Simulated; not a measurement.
# Si4F16Cl, r2SCAN: a self-consistent calculation at fixed positions

Program: an electronic-structure code (development build), plane waves with its own PAW datasets. The cell is a crystal's, with a point defect. It was generated, and needn't be a real material.

## Input

Lengths are in Å, energies in eV and positions fractional. Keys for the starting density, mixing and convergence are left out.

```yaml
crystal:
  lattice:
    - [-2.887557, 8.581835, 2.837851]
    - [2.864164, 2.845995, 8.53401]
    - [2.875226, 2.861755, -2.853611]
  atoms:
    - { symbol: Si, position: [0.010559, 0.995656, 0.00264] }
    - { symbol: Si, position: [0.496331, 0.486058, 0.991477] }
    - { symbol: Si, position: [0.496296, 0.992608, 0.497977] }
    - { symbol: Si, position: [0.991887, 0.497406, 0.486874] }
    - { symbol: F, position: [0.003698, 0.179807, 0.152997] }
    - { symbol: F, position: [0.509527, 0.671883, 0.169223] }
    - { symbol: F, position: [0.507402, 0.164229, 0.644216] }
    - { symbol: F, position: [0.003452, 0.674898, 0.714554] }
    - { symbol: F, position: [0.344614, 0.996857, 0.685104] }
    - { symbol: F, position: [0.824525, 0.505215, 0.692447] }
    - { symbol: F, position: [0.840221, 0.990105, 0.14631] }
    - { symbol: F, position: [0.328486, 0.475739, 0.138786] }
    - { symbol: F, position: [0.985467, 0.009361, 0.670472] }
    - { symbol: F, position: [0.502194, 0.498821, 0.666344] }
    - { symbol: F, position: [0.480543, 0.018926, 0.155406] }
    - { symbol: F, position: [0.987382, 0.491095, 0.157351] }
    - { symbol: F, position: [0.682139, 0.325875, 0.994268] }
    - { symbol: F, position: [0.15595, 0.843796, 0.992848] }
    - { symbol: F, position: [0.168604, 0.333432, 0.472903] }
    - { symbol: F, position: [0.680609, 0.831609, 0.494539] }
    - { symbol: Cl, position: [0.964032, 0.240909, 0.674977] }
kpoints:
  mp_grid: { grid: [3, 3, 4], shift: [0.5, 0.5, 0.5] }
magnetization:
  spin_polarized: false
scf:
  occupations: { method: gaussian, width: 0.1819 }
  lower_state_search: "off"
hamiltonian:
  pseudopotentials: { kind: paw }
  xc: r2scan
basis:
  ecutwfc: 500
```

## Result

- Free energy: -16605.9083 eV per cell, -790.7575 eV per atom (its zero depends on the PAW datasets)
- Energy extrapolated to zero smearing: -16605.8573 eV per cell
- Valence electrons: 135
- k-points at the start of the run: 18
- Spin: not polarised

Electrons near each atom are the smooth valence density's integral over a sphere (radii in Å: Si 1.40, F 0.96, Cl 1.28). The spheres may overlap, only waves up to 11 Å⁻¹ are summed, and the values aren't ionic charges.

| Atom | Electrons |
|---|---|
| Si 1 | 7.11 |
| Si 2 | 5.44 |
| Si 3 | 6.12 |
| Si 4 | 5.62 |
| F 5 | 6.73 |
| F 6 | 6.66 |
| F 7 | 6.74 |
| F 8 | 6.65 |
| F 9 | 6.82 |
| F 10 | 6.74 |
| F 11 | 6.75 |
| F 12 | 6.73 |
| F 13 | 6.75 |
| F 14 | 6.77 |
| F 15 | 6.70 |
| F 16 | 6.76 |
| F 17 | 6.72 |
| F 18 | 6.89 |
| F 19 | 6.76 |
| F 20 | 6.73 |
| Cl 21 | 6.15 |

Long-wave Fourier components of the smooth valence density, as its integral over the cell times exp(-iG·r), in electrons:

| h k l | d, Å | Re | Im |
|---|---|---|---|
| 1 0 0 | 8.121 | 7.34 | 3.16 |
| 0 1 0 | 8.085 | 1.12 | -8.72 |
| 1 1 0 | 8.061 | -0.24 | -6.32 |
| 1 -1 0 | 4.686 | 0.74 | 3.36 |
| 0 0 1 | 4.686 | 3.17 | 6.58 |
| 1 0 1 | 4.674 | -0.96 | 3.25 |
| 2 1 0 | 4.672 | 5.57 | -2.69 |
| 0 1 -1 | 4.666 | -2.55 | 1.77 |
| 1 2 0 | 4.652 | -4.52 | -0.17 |
| 2 0 0 | 4.061 | 33.5 | 4.70 |
| 1 1 1 | 4.052 | 29.9 | 6.37 |
| 1 1 -1 | 4.050 | 25.0 | -3.64 |
| 0 2 0 | 4.042 | 23.5 | 1.95 |
| 1 -1 1 | 4.042 | 24.7 | -6.84 |

This state isn't known to be the ground state.
